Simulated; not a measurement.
# As3Cr, ωPBEh: a self-consistent calculation at fixed positions

Program: an electronic-structure code (development build), plane waves with its own PAW datasets. The cell is a known structure type with other elements put in, at an estimated volume. It was generated, and needn't be a real material.

## Input

Lengths are in Å, energies in eV and positions fractional. Keys for the starting density, mixing and convergence are left out.

```yaml
crystal:
  lattice:
    - [4.174742, 0.0, 0.0]
    - [0.0, 4.174742, 0.0]
    - [0.0, 0.0, 4.174742]
  atoms:
    - { symbol: As, position: [0.0, 0.5, 0.5] }
    - { symbol: As, position: [0.5, 0.0, 0.5] }
    - { symbol: As, position: [0.5, 0.5, 0.0] }
    - { symbol: Cr, position: [0.0, 0.0, 0.0] }
kpoints:
  mp_grid: { grid: [3, 3, 3], shift: [0, 0, 0] }
magnetization:
  spin_polarized: false
scf:
  occupations: { method: gaussian, width: 0.137 }
hamiltonian:
  pseudopotentials: { kind: paw }
  xc: wpbeh
basis:
  ecutwfc: 420
```

## Result

The hybrid ran on the mesh above. Its free energy and density were then corrected to a 4×4×4 mesh, by adding the change that a PBE run showed between the two meshes.

- Free energy: -17944.3277 eV per cell, -4486.0819 eV per atom (its zero depends on the PAW datasets)
- Valence electrons: 59
- k-points at the start of the run: 4
- Spin: not polarised

Electrons near each atom are the smooth valence density's integral over a sphere (radii in Å: As 1.40, Cr 1.40). The spheres may overlap, only waves up to 11 Å⁻¹ are summed, and the values aren't ionic charges.

| Atom | Electrons |
|---|---|
| As 1 | 13.86 |
| As 2 | 13.86 |
| As 3 | 13.86 |
| Cr 4 | 12.90 |

Long-wave Fourier components of the smooth valence density, as its integral over the cell times exp(-iG·r), in electrons:

| h k l | d, Å | Re | Im |
|---|---|---|---|
| 0 0 1 | 4.175 | -0.79 | 0.00 |
| 0 1 0 | 4.175 | -0.79 | 0.00 |
| 1 0 0 | 4.175 | -0.79 | 0.00 |
| 0 1 1 | 2.952 | -0.69 | 0.00 |
| 0 1 -1 | 2.952 | -0.69 | 0.00 |
| 1 0 1 | 2.952 | -0.69 | 0.00 |
| 1 0 -1 | 2.952 | -0.69 | 0.00 |
| 1 1 0 | 2.952 | -0.69 | 0.00 |
| 1 -1 0 | 2.952 | -0.69 | 0.00 |
| 1 1 1 | 2.410 | 33.3 | 0.00 |
| 1 1 -1 | 2.410 | 33.3 | 0.00 |
| 1 -1 1 | 2.410 | 33.3 | 0.00 |
| 1 -1 -1 | 2.410 | 33.3 | 0.00 |
| 0 0 2 | 2.087 | 29.3 | 0.00 |

This state isn't known to be the ground state.
